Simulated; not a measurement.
# Hg5Er5, PBE: a self-consistent calculation at fixed positions

Program: an electronic-structure code (development build), plane waves with its own PAW datasets. The cell is a slab in vacuum. It was generated, and needn't be a real material.

## Input

Lengths are in Å, energies in eV and positions fractional. Keys for the starting density, mixing and convergence are left out.

```yaml
crystal:
  lattice:
    - [3.629386, 0.0, 0.0]
    - [-0.003044, -3.623869, 0.0]
    - [0.0, 0.0, 29.033144]
  atoms:
    - { symbol: Hg, position: [0.475388, 0.532413, 0.027854] }
    - { symbol: Hg, position: [0.467494, 0.451422, 0.154879] }
    - { symbol: Hg, position: [0.475767, 0.494458, 0.27488] }
    - { symbol: Hg, position: [0.482592, 0.514432, 0.413278] }
    - { symbol: Hg, position: [0.534452, 0.445249, 0.52858] }
    - { symbol: Er, position: [0.996911, 0.012876, 0.088581] }
    - { symbol: Er, position: [0.979391, 0.999105, 0.221085] }
    - { symbol: Er, position: [0.977334, 0.999357, 0.337152] }
    - { symbol: Er, position: [0.963692, 0.002575, 0.467791] }
    - { symbol: Er, position: [0.985867, 0.949299, 0.594443] }
kpoints:
  mp_grid: { grid: [5, 5, 1], shift: [0.0, 0.5, 0.0] }
magnetization:
  spin_polarized: false
scf:
  occupations: { method: fermi_dirac }
  lower_state_search: "off"
hamiltonian:
  pseudopotentials: { kind: paw }
  xc: pbe
basis:
  ecutwfc: 420
```

## Result

- Free energy: -129501.5067 eV per cell, -12950.1507 eV per atom (its zero depends on the PAW datasets)
- Energy extrapolated to zero smearing: -129500.1228 eV per cell
- Valence electrons: 210
- k-points at the start of the run: 13
- Spin: not polarised

Electrons near each atom are the smooth valence density's integral over a sphere (radii in Å: Hg 1.40, Er 1.40). The spheres may overlap, only waves up to 11 Å⁻¹ are summed, and the values aren't ionic charges.

| Atom | Electrons |
|---|---|
| Hg 1 | 18.58 |
| Hg 2 | 18.69 |
| Hg 3 | 18.79 |
| Hg 4 | 18.71 |
| Hg 5 | 18.74 |
| Er 6 | 20.03 |
| Er 7 | 20.08 |
| Er 8 | 20.00 |
| Er 9 | 20.10 |
| Er 10 | 19.97 |

Long-wave Fourier components of the smooth valence density, as the integral over the cell of the density times exp(-iG·r), in electrons:

| h k l | d, Å | Re | Im |
|---|---|---|---|
| 0 0 1 | 29.033 | -37.3 | -90.2 |
| 0 0 2 | 14.517 | 27.3 | -27.7 |
| 0 0 3 | 9.678 | -13.6 | -1.86 |
| 0 0 4 | 7.258 | 9.35 | -25.4 |
| 0 0 5 | 5.807 | 4.94 | -15.7 |
| 0 0 6 | 4.839 | -13.9 | -1.25 |
| 0 0 7 | 4.148 | 6.25 | -18.9 |
| 1 0 0 | 3.629 | 9.46 | 4.04 |
| 0 0 8 | 3.629 | -2.98 | 9.83 |
| 0 1 0 | 3.624 | 10.2 | -1.86 |
| 1 0 1 | 3.601 | -16.2 | -9.81 |
| 1 0 -1 | 3.601 | -11.9 | -11.2 |
| 0 1 1 | 3.596 | -19.5 | -1.05 |
| 0 1 -1 | 3.596 | -8.64 | -0.76 |

This state isn't known to be the ground state. Spin polarisation was switched off, and a magnetic state may lie much lower.
